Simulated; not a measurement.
# Cu2Cr4O8, PBE +U: a self-consistent calculation at fixed positions

Program: an electronic-structure code (development build), plane waves with its own PAW datasets. The cell is a known structure type with other elements put in, at an estimated volume. It was generated, and needn't be a real material.

## Input

Lengths are in Å, energies in eV and positions fractional. Keys for the starting density, mixing and convergence are left out.

```yaml
crystal:
  lattice:
    - [0.0, 4.21358402, 4.21358402]
    - [4.21358402, 0.0, 4.21358402]
    - [4.21358402, 4.21358402, 0.0]
  atoms:
    - { symbol: Cu, position: [0.0, 0.0, 0.0] }
    - { symbol: Cu, position: [0.25, 0.25, 0.25] }
    - { symbol: Cr, position: [0.625, 0.625, 0.625] }
    - { symbol: Cr, position: [0.125, 0.625, 0.625] }
    - { symbol: Cr, position: [0.625, 0.625, 0.125] }
    - { symbol: Cr, position: [0.625, 0.125, 0.625] }
    - { symbol: O, position: [0.385, 0.385, 0.385] }
    - { symbol: O, position: [0.405, 0.865, 0.865] }
    - { symbol: O, position: [0.385, 0.385, 0.845] }
    - { symbol: O, position: [0.865, 0.405, 0.865] }
    - { symbol: O, position: [0.845, 0.385, 0.385] }
    - { symbol: O, position: [0.865, 0.865, 0.865] }
    - { symbol: O, position: [0.385, 0.845, 0.385] }
    - { symbol: O, position: [0.865, 0.865, 0.405] }
kpoints:
  mp_grid: { grid: [4, 4, 4], shift: [0.0, 0.0, 0.0] }
magnetization:
  spin_polarized: true
scf:
  occupations: { method: cold, width: 0.03 }
hamiltonian:
  pseudopotentials: { kind: paw }
  xc: pbe
  hubbard:
    projectors: all-electron-ortho-atomic
    sites:
      - { species: Cr, l: d, u: 3.12, j: 0.83 }
      - { species: Cu, l: d, u: 5.85, j: 0.41 }
basis:
  ecutwfc: 420
```

## Result

- Free energy: -31296.3723 eV per cell, -2235.4552 eV per atom (its zero depends on the PAW datasets)
- Energy extrapolated to zero smearing: -31296.3723 eV per cell
- Valence electrons: 142
- k-points at the start of the run: 36 (the crystal's symmetry wasn't imposed)
- Spin: collinear
- Total spin moment of the cell: about 10.0 μB

Electrons near each atom are the smooth valence density's integral over a sphere (radii in Å: Cu 1.40, Cr 1.40, O 0.95). The spheres may overlap, only waves up to 11 Å⁻¹ are summed, and the values aren't ionic charges. The spin moments are the program's own, from other spheres that don't overlap.

| Atom | Electrons | Spin moment, μB |
|---|---|---|
| Cu 1 | 18.86 | -0.57 |
| Cu 2 | 18.86 | -0.57 |
| Cr 3 | 13.80 | 2.39 |
| Cr 4 | 13.80 | 2.39 |
| Cr 5 | 13.80 | 2.39 |
| Cr 6 | 13.80 | 2.39 |
| O 7 | 5.72 | -0.05 |
| O 8 | 5.72 | -0.05 |
| O 9 | 5.72 | -0.05 |
| O 10 | 5.72 | -0.05 |
| O 11 | 5.72 | -0.05 |
| O 12 | 5.72 | -0.05 |
| O 13 | 5.72 | -0.05 |
| O 14 | 5.72 | -0.05 |

Long-wave Fourier components of the smooth valence density, as its integral over the cell times exp(-iG·r), in electrons:

| h k l | d, Å | Re | Im |
|---|---|---|---|
| 0 0 1 | 4.865 | -2.46 | 2.46 |
| 0 1 0 | 4.865 | -2.46 | 2.46 |
| 1 0 0 | 4.865 | -2.46 | 2.46 |
| 1 1 1 | 4.865 | -2.46 | -2.46 |
| 0 1 -1 | 2.979 | 29.4 | 0.00 |
| 1 0 -1 | 2.979 | 29.4 | 0.00 |
| 1 1 2 | 2.979 | 29.4 | 0.00 |
| 1 2 1 | 2.979 | 29.4 | 0.00 |
| 1 -1 0 | 2.979 | 29.4 | 0.00 |
| 2 1 1 | 2.979 | 29.4 | 0.00 |
| 0 1 2 | 2.541 | 24.3 | 24.2 |
| 0 2 1 | 2.541 | 24.3 | 24.2 |
| 1 0 2 | 2.541 | 24.2 | 24.3 |
| 1 1 -1 | 2.541 | 24.3 | -24.3 |

This state isn't known to be the ground state.
